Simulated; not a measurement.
# Ba2CoO6W, PBE +U: a self-consistent calculation at fixed positions

Program: an electronic-structure code (development build), plane waves with its own PAW datasets. The cell is strained, with displaced atoms. It was generated, and needn't be a real material.

## Input

Lengths are in Å, energies in eV and positions fractional. Keys for the starting density, mixing and convergence are left out.

```yaml
crystal:
  lattice:
    - [0.17527, 3.971446, 4.095486]
    - [4.077297, 0.082264, 4.188493]
    - [4.207897, 4.195052, -0.048336]
  atoms:
    - { symbol: Ba, position: [0.251491, 0.221947, 0.250263] }
    - { symbol: Ba, position: [0.780717, 0.744997, 0.745086] }
    - { symbol: Co, position: [0.989672, 0.007958, 0.000606] }
    - { symbol: O, position: [0.766703, 0.234258, 0.265284] }
    - { symbol: O, position: [0.260521, 0.767415, 0.271001] }
    - { symbol: O, position: [0.265587, 0.736686, 0.73361] }
    - { symbol: O, position: [0.761997, 0.246979, 0.742414] }
    - { symbol: O, position: [0.229224, 0.277842, 0.718569] }
    - { symbol: O, position: [0.745623, 0.731736, 0.249501] }
    - { symbol: W, position: [0.513663, 0.476188, 0.496074] }
  symmetry: { detect: false, time_reversal: true }
kpoints:
  mp_grid: { grid: [4, 4, 4], shift: [0.5, 0.0, 0.5] }
magnetization:
  spin_polarized: true
scf:
  occupations: { method: gaussian, width: 0.0225 }
  lower_state_search: "off"
hamiltonian:
  pseudopotentials: { kind: paw }
  xc: pbe
  hubbard:
    projectors: all-electron-ortho-atomic
    sites:
      - { species: Co, l: d, u: 3.81, j: 0.61 }
      - { species: W, l: d, u: 1.97, j: 0.76 }
basis:
  ecutwfc: 420
```

## Result

- Free energy: -30819.8075 eV per cell, -3081.9808 eV per atom (its zero depends on the PAW datasets)
- Energy extrapolated to zero smearing: -30819.8075 eV per cell
- Valence electrons: 87
- k-points at the start of the run: 32
- Spin: collinear
- Total spin moment of the cell: about 3.0 μB

Electrons near each atom are the smooth valence density's integral over a sphere (radii in Å: Ba 1.40, Co 1.39, O 0.95, W 1.40). The spheres may overlap, only waves up to 11 Å⁻¹ are summed, and the values aren't ionic charges. The spin moments are the program's own, from other spheres that don't overlap.

| Atom | Electrons | Spin moment, μB |
|---|---|---|
| Ba 1 | 7.43 | 0.00 |
| Ba 2 | 7.43 | 0.00 |
| Co 3 | 16.44 | 2.52 |
| O 4 | 5.75 | 0.03 |
| O 5 | 5.72 | 0.03 |
| O 6 | 5.67 | 0.04 |
| O 7 | 5.71 | 0.04 |
| O 8 | 5.69 | 0.03 |
| O 9 | 5.68 | 0.04 |
| W 10 | 12.99 | 0.02 |

Long-wave Fourier components of the smooth valence density, as its integral over the cell times exp(-iG·r), in electrons:

| h k l | d, Å | Re | Im |
|---|---|---|---|
| 0 0 1 | 4.875 | 1.02 | -0.35 |
| 1 1 1 | 4.800 | -0.03 | -0.41 |
| 0 1 0 | 4.664 | 4.63 | -2.02 |
| 1 0 0 | 4.526 | 6.27 | 1.67 |
| 1 1 0 | 4.164 | 23.1 | -1.05 |
| 0 1 1 | 4.046 | 22.8 | -1.56 |
| 1 0 1 | 4.032 | 22.7 | 3.20 |
| 1 1 2 | 2.971 | 17.3 | 5.08 |
| 0 1 -1 | 2.949 | 17.1 | 2.81 |
| 1 2 1 | 2.921 | 16.2 | -1.64 |
| 1 0 -1 | 2.883 | 16.5 | 0.23 |
| 2 1 1 | 2.847 | 16.5 | -0.51 |
| 1 -1 0 | 2.753 | 15.2 | 1.47 |
| 1 1 -1 | 2.531 | 6.88 | -0.09 |

This state isn't known to be the ground state.
